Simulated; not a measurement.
# Ti9Rh2Sb4, PBE: a self-consistent calculation at fixed positions

Program: an electronic-structure code (development build), plane waves with its own PAW datasets. The cell is a crystal's, with a point defect. It was generated, and needn't be a real material.

## Input

Lengths are in Å, energies in eV and positions fractional. Keys for the starting density, mixing and convergence are left out.

```yaml
crystal:
  lattice:
    - [0.041993, 0.035951, 5.320785]
    - [5.22222, -5.293015, 2.666354]
    - [5.188292, 5.30108, -2.58349]
  atoms:
    - { symbol: Ti, position: [0.176416, 0.853615, 0.257377] }
    - { symbol: Ti, position: [0.091706, 0.700855, 0.84914] }
    - { symbol: Ti, position: [0.78529, 0.112248, 0.706997] }
    - { symbol: Ti, position: [0.957854, 0.269581, 0.122042] }
    - { symbol: Ti, position: [0.427853, 0.869499, 0.713294] }
    - { symbol: Ti, position: [0.659637, 0.725496, 0.133469] }
    - { symbol: Ti, position: [0.577203, 0.143511, 0.283454] }
    - { symbol: Ti, position: [0.767662, 0.484087, 0.506555] }
    - { symbol: Ti, position: [0.25983, 0.474257, 0.518577] }
    - { symbol: Rh, position: [0.221756, 0.002149, 0.996063] }
    - { symbol: Rh, position: [0.775564, 0.007417, 0.999265] }
    - { symbol: Sb, position: [0.660915, 0.523702, 0.814698] }
    - { symbol: Sb, position: [0.160887, 0.186469, 0.506777] }
    - { symbol: Sb, position: [0.319759, 0.518322, 0.177193] }
    - { symbol: Sb, position: [0.832035, 0.838059, 0.50768] }
kpoints:
  mp_grid: { grid: [4, 3, 3], shift: [0.5, 0.0, 0.0] }
magnetization:
  spin_polarized: false
scf:
  occupations: { method: fermi_dirac }
  lower_state_search: "off"
hamiltonian:
  pseudopotentials: { kind: paw }
  xc: pbe
basis:
  ecutwfc: 420
```

## Result

- Free energy: -61244.9063 eV per cell, -4082.9938 eV per atom (its zero depends on the PAW datasets)
- Energy extrapolated to zero smearing: -61244.5852 eV per cell
- Valence electrons: 202
- k-points at the start of the run: 18
- Spin: not polarised

Electrons near each atom are the smooth valence density's integral over a sphere (radii in Å: Ti 1.40, Rh 1.40, Sb 1.40). The spheres may overlap, only waves up to 11 Å⁻¹ are summed, and the values aren't ionic charges.

| Atom | Electrons |
|---|---|
| Ti 1 | 10.99 |
| Ti 2 | 10.82 |
| Ti 3 | 10.93 |
| Ti 4 | 10.91 |
| Ti 5 | 10.83 |
| Ti 6 | 10.82 |
| Ti 7 | 10.75 |
| Ti 8 | 11.06 |
| Ti 9 | 11.07 |
| Rh 10 | 16.60 |
| Rh 11 | 16.56 |
| Sb 12 | 13.40 |
| Sb 13 | 13.41 |
| Sb 14 | 13.34 |
| Sb 15 | 13.39 |

Long-wave Fourier components of the smooth valence density, as its integral over the cell times exp(-iG·r), in electrons:

| h k l | d, Å | Re | Im |
|---|---|---|---|
| 0 0 1 | 7.442 | 7.24 | -3.52 |
| 0 1 0 | 7.432 | 18.0 | 10.2 |
| 0 1 -1 | 5.315 | 26.7 | 9.77 |
| 0 1 1 | 5.205 | 10.5 | 10.8 |
| 1 0 0 | 4.783 | 7.40 | 5.92 |
| 1 1 0 | 4.768 | 11.7 | -2.56 |
| 1 1 -1 | 4.732 | 9.02 | -9.02 |
| 1 0 -1 | 4.707 | 13.2 | 0.06 |
| 0 0 2 | 3.721 | 14.6 | -17.3 |
| 0 2 0 | 3.716 | 22.7 | -6.00 |
| 1 0 1 | 3.571 | -14.2 | 1.65 |
| 1 1 1 | 3.548 | 25.6 | -5.18 |
| 1 -1 0 | 3.543 | 9.16 | 9.31 |
| 1 2 -1 | 3.527 | 8.84 | -3.87 |

This state isn't known to be the ground state.
